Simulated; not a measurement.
# SBeO4Sc4Hg4, r2SCAN: a self-consistent calculation at fixed positions

Program: an electronic-structure code (development build), plane waves with its own PAW datasets. The cell is a stack of two films. It was generated, and needn't be a real material.

## Input

Lengths are in Å, energies in eV and positions fractional. Keys for the starting density, mixing and convergence are left out.

```yaml
crystal:
  lattice:
    - [4.712325, -0.140228, -0.022605]
    - [-2.480995, 4.027695, 0.114794]
    - [-0.061887, 0.318279, 12.719994]
  atoms:
    - { symbol: S, position: [0.508508, 0.949506, 0.149877] }
    - { symbol: Be, position: [0.210534, 0.312783, 0.214416] }
    - { symbol: O, position: [0.888892, 0.18795, 0.15406] }
    - { symbol: O, position: [0.509269, 0.651264, 0.182059] }
    - { symbol: O, position: [0.353382, 0.021458, 0.229949] }
    - { symbol: O, position: [0.347872, 0.89117, 0.05245] }
    - { symbol: Sc, position: [0.313505, 0.354945, 0.44453] }
    - { symbol: Sc, position: [0.588339, 0.043696, 0.603708] }
    - { symbol: Sc, position: [0.902631, 0.711702, 0.763666] }
    - { symbol: Sc, position: [0.284555, 0.386283, 0.939638] }
    - { symbol: Hg, position: [0.613508, 0.05173, 0.343009] }
    - { symbol: Hg, position: [0.94871, 0.735847, 0.523338] }
    - { symbol: Hg, position: [0.240431, 0.406832, 0.718696] }
    - { symbol: Hg, position: [0.580871, 0.015142, 0.880888] }
kpoints:
  mp_grid: { grid: [5, 5, 2], shift: [0.5, 0.0, 0.0] }
magnetization:
  spin_polarized: false
scf:
  occupations: { method: methfessel_paxton, width: 0.0285 }
  lower_state_search: "off"
hamiltonian:
  pseudopotentials: { kind: paw }
  xc: r2scan
basis:
  ecutwfc: 500
```

## Result

- Free energy: -67141.1893 eV per cell, -4795.7992 eV per atom (its zero depends on the PAW datasets)
- Energy extrapolated to zero smearing: -67141.1892 eV per cell
- Valence electrons: 156
- k-points at the start of the run: 26
- Spin: not polarised

Electrons near each atom are the smooth valence density's integral over a sphere (radii in Å: S 1.32, Be 1.31, O 0.95, Sc 1.40, Hg 1.40). The spheres may overlap, only waves up to 11 Å⁻¹ are summed, and the values aren't ionic charges.

| Atom | Electrons |
|---|---|
| S 1 | 10.96 |
| Be 2 | 4.31 |
| O 3 | 6.07 |
| O 4 | 6.16 |
| O 5 | 6.25 |
| O 6 | 6.07 |
| Sc 7 | 9.58 |
| Sc 8 | 9.51 |
| Sc 9 | 9.55 |
| Sc 10 | 9.51 |
| Hg 11 | 19.15 |
| Hg 12 | 18.91 |
| Hg 13 | 18.91 |
| Hg 14 | 18.87 |

Long-wave Fourier components of the smooth valence density, as its integral over the cell times exp(-iG·r), in electrons:

| h k l | d, Å | Re | Im |
|---|---|---|---|
| 0 0 1 | 12.707 | -11.4 | 11.9 |
| 0 0 2 | 6.354 | -7.21 | 8.14 |
| 0 0 3 | 4.236 | -12.7 | 3.61 |
| 1 -1 0 | 4.155 | -16.1 | 16.9 |
| 1 -1 -1 | 3.989 | -7.93 | 4.27 |
| 0 1 0 | 3.948 | 21.1 | -3.00 |
| 1 0 0 | 3.938 | -24.1 | -4.24 |
| 1 -1 1 | 3.911 | -9.52 | 28.9 |
| 0 1 1 | 3.826 | 2.82 | -24.6 |
| 1 0 1 | 3.782 | -7.58 | 6.26 |
| 1 0 -1 | 3.741 | -22.7 | -20.4 |
| 0 1 -1 | 3.717 | 8.65 | 13.2 |
| 1 -1 -2 | 3.531 | 7.60 | -8.34 |
| 0 1 2 | 3.433 | 12.2 | 21.6 |

This state isn't known to be the ground state.
